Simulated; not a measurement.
# Os2O4, PBE: a self-consistent calculation at fixed positions

Program: an electronic-structure code (development build), plane waves with its own PAW datasets. The cell is a known structure type with other elements put in, then strained and with its atoms displaced. It was generated, and needn't be a real material.

## Input

Lengths are in Å, energies in eV and positions fractional. Keys for the starting density, mixing and convergence are left out.

```yaml
crystal:
  lattice:
    - [4.453095, 0.074964, -0.130853]
    - [0.074099, 4.327598, -0.037644]
    - [-0.090222, -0.026258, 3.045344]
  atoms:
    - { symbol: Os, position: [0.989597, 0.990362, 0.003424], spin: 2, spin_axis: [-0.99822, 0.04218, -0.04218] }
    - { symbol: Os, position: [0.505559, 0.507125, 0.47964], spin: 2, spin_axis: [-0.88187, -0.44505, -0.15565] }
    - { symbol: O, position: [0.297238, 0.291434, 0.005117] }
    - { symbol: O, position: [0.685416, 0.703515, 0.00588] }
    - { symbol: O, position: [0.806858, 0.188843, 0.492555] }
    - { symbol: O, position: [0.187648, 0.797372, 0.492632] }
kpoints:
  mp_grid: { grid: [4, 4, 6], shift: [0.5, 0.0, 0.0] }
magnetization:
  noncollinear: true
  spin_orbit: false
scf:
  occupations: { method: gaussian, width: 0.0244 }
hamiltonian:
  pseudopotentials: { kind: paw }
  xc: pbe
basis:
  ecutwfc: 420
```

## Result

- Free energy: -25033.0680 eV per cell, -4172.1780 eV per atom (its zero depends on the PAW datasets)
- Energy extrapolated to zero smearing: -25033.0676 eV per cell
- Valence electrons: 56
- k-points at the start of the run: 48
- Spin: spinor wavefunctions, with every site's spin moment under 0.01 μB

Electrons near each atom are the smooth valence density's integral over a sphere (radii in Å: Os 1.40, O 0.95). The spheres may overlap, only waves up to 11 Å⁻¹ are summed, and the values aren't ionic charges.

| Atom | Electrons |
|---|---|
| Os 1 | 16.15 |
| Os 2 | 15.99 |
| O 3 | 5.83 |
| O 4 | 5.93 |
| O 5 | 5.95 |
| O 6 | 5.95 |

Long-wave Fourier components of the smooth valence density, as its integral over the cell times exp(-iG·r), in electrons:

| h k l | d, Å | Re | Im |
|---|---|---|---|
| 1 0 0 | 4.445 | 0.21 | 1.05 |
| 0 1 0 | 4.325 | 0.62 | 1.32 |
| 1 1 0 | 3.153 | 20.4 | 0.49 |
| 1 -1 0 | 3.050 | 20.4 | 0.65 |
| 0 0 1 | 3.041 | 0.09 | -2.09 |
| 1 0 -1 | 2.581 | 9.49 | -0.74 |
| 0 1 -1 | 2.506 | 9.84 | -0.77 |
| 0 1 1 | 2.469 | 9.76 | 0.68 |
| 1 0 1 | 2.444 | 8.82 | 0.74 |
| 1 1 -1 | 2.249 | -12.4 | 1.57 |
| 2 0 0 | 2.223 | 2.11 | -0.38 |
| 1 -1 -1 | 2.185 | 11.7 | 1.00 |
| 0 2 0 | 2.163 | 0.99 | -0.46 |
| 1 1 1 | 2.133 | -11.7 | -0.55 |

This state isn't known to be the ground state.
